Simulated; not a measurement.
# PrS2Na, RPBE: a self-consistent calculation at fixed positions

Program: an electronic-structure code (development build), plane waves with its own PAW datasets. The cell is a known structure type with other elements put in, at an estimated volume. It was generated, and needn't be a real material.

## Input

Lengths are in Å, energies in eV and positions fractional. Keys for the starting density, mixing and convergence are left out.

```yaml
crystal:
  lattice:
    - [2.009229, 3.480086, 0.0]
    - [-2.009229, 3.480086, 0.0]
    - [0.0, -2.320054, 6.719485]
  atoms:
    - { symbol: Pr, position: [0.0, 0.0, 0.0] }
    - { symbol: S, position: [0.25749, 0.25749, 0.77247] }
    - { symbol: S, position: [0.74251, 0.74251, 0.22753] }
    - { symbol: Na, position: [0.5, 0.5, 0.5] }
kpoints:
  mp_grid: { grid: [5, 5, 3], shift: [0.0, 0.0, 0.5] }
magnetization:
  spin_polarized: false
scf:
  occupations: { method: cold, width: 0.1869 }
  lower_state_search: "off"
hamiltonian:
  pseudopotentials: { kind: paw }
  xc: rpbe
basis:
  ecutwfc: 420
```

## Result

- Free energy: -10250.9746 eV per cell, -2562.7437 eV per atom (its zero depends on the PAW datasets)
- Energy extrapolated to zero smearing: -10250.9192 eV per cell
- Valence electrons: 34
- k-points at the start of the run: 24
- Spin: not polarised

Electrons near each atom are the smooth valence density's integral over a sphere (radii in Å: Pr 1.40, S 1.32, Na 1.40). The spheres may overlap, only waves up to 11 Å⁻¹ are summed, and the values aren't ionic charges.

| Atom | Electrons |
|---|---|
| Pr 1 | 10.47 |
| S 2 | 5.43 |
| S 3 | 5.43 |
| Na 4 | 8.23 |

Long-wave Fourier components of the smooth valence density, as its integral over the cell times exp(-iG·r), in electrons:

| h k l | d, Å | Re | Im |
|---|---|---|---|
| 0 0 1 | 6.720 | 3.88 | 0.00 |
| 1 0 0 | 3.429 | -0.70 | 0.00 |
| 0 1 0 | 3.429 | -0.70 | 0.00 |
| 1 1 -1 | 3.429 | -0.70 | 0.00 |
| 0 0 2 | 3.360 | 7.30 | 0.00 |
| 1 0 -1 | 3.289 | 6.99 | 0.00 |
| 0 1 -1 | 3.289 | 6.99 | 0.00 |
| 1 1 0 | 3.289 | 6.99 | 0.00 |
| 1 0 1 | 2.864 | 16.7 | 0.00 |
| 1 1 -2 | 2.864 | 16.7 | 0.00 |
| 0 1 1 | 2.864 | 16.7 | 0.00 |
| 0 1 -2 | 2.634 | -2.69 | 0.00 |
| 1 0 -2 | 2.634 | -2.69 | 0.00 |
| 1 1 1 | 2.634 | -2.69 | 0.00 |

This state isn't known to be the ground state.
